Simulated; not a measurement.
# O6Ge2Pt2, LDA: a self-consistent calculation at fixed positions

Program: an electronic-structure code (development build), plane waves with its own PAW datasets. The cell is a known structure type with other elements put in, at an estimated volume, with no exact symmetry. It was generated, and needn't be a real material.

## Input

Lengths are in Å, energies in eV and positions fractional. Keys for the starting density, mixing and convergence are left out.

```yaml
crystal:
  lattice:
    - [4.80085854, 0.00366829, 0.00086855]
    - [0.00645912, 8.42475435, 0.0137452]
    - [0.00053083, 0.00477254, 2.92077442]
  atoms:
    - { symbol: O, position: [0.848304, 0.256125, 0.972668] }
    - { symbol: O, position: [0.119739, 0.756965, 0.993454] }
    - { symbol: O, position: [0.274356, 0.09267, 0.474629] }
    - { symbol: O, position: [0.709376, 0.912659, 0.493851] }
    - { symbol: O, position: [0.292946, 0.413481, 0.533091] }
    - { symbol: O, position: [0.71967, 0.590989, 0.5215] }
    - { symbol: Ge, position: [0.070252, 0.254178, 0.520949] }
    - { symbol: Ge, position: [0.916621, 0.746734, 0.484032] }
    - { symbol: Pt, position: [0.498092, 0.994786, 0.969736] }
    - { symbol: Pt, position: [0.520921, 0.499808, 0.98641] }
kpoints:
  mp_grid: { grid: [4, 2, 6], shift: [0.5, 0.5, 0.0] }
magnetization:
  spin_polarized: false
scf:
  occupations: { method: fermi_dirac }
  lower_state_search: "off"
hamiltonian:
  pseudopotentials: { kind: paw }
  xc: lda
basis:
  ecutwfc: 420
```

## Result

- Free energy: -36244.8055 eV per cell, -3624.4806 eV per atom (its zero depends on the PAW datasets)
- Energy extrapolated to zero smearing: -36244.8040 eV per cell
- Valence electrons: 100
- k-points at the start of the run: 24
- Spin: not polarised

Electrons near each atom are the smooth valence density's integral over a sphere (radii in Å: O 0.95, Ge 1.40, Pt 1.40). The spheres may overlap, only waves up to 11 Å⁻¹ are summed, and the values aren't ionic charges.

| Atom | Electrons |
|---|---|
| O 1 | 5.72 |
| O 2 | 5.77 |
| O 3 | 5.88 |
| O 4 | 5.94 |
| O 5 | 5.89 |
| O 6 | 6.05 |
| Ge 7 | 15.19 |
| Ge 8 | 15.62 |
| Pt 9 | 17.68 |
| Pt 10 | 17.82 |

Long-wave Fourier components of the smooth valence density, as its integral over the cell times exp(-iG·r), in electrons:

| h k l | d, Å | Re | Im |
|---|---|---|---|
| 0 1 0 | 8.425 | -0.61 | 0.50 |
| 1 0 0 | 4.801 | -5.98 | 3.23 |
| 0 2 0 | 4.212 | 3.76 | 1.60 |
| 1 1 0 | 4.174 | -13.3 | -2.38 |
| 1 -1 0 | 4.168 | 12.7 | -2.09 |
| 1 2 0 | 3.169 | -46.9 | -0.72 |
| 1 -2 0 | 3.164 | -47.5 | 0.88 |
| 0 0 1 | 2.921 | -5.99 | 4.78 |
| 0 3 0 | 2.808 | 0.97 | 0.98 |
| 0 1 1 | 2.762 | 2.73 | -0.56 |
| 0 1 -1 | 2.757 | -2.19 | 1.24 |
| 1 0 1 | 2.496 | -24.3 | -1.03 |
| 1 0 -1 | 2.495 | -24.7 | 2.64 |
| 1 3 0 | 2.426 | -11.0 | -1.02 |

This state isn't known to be the ground state.
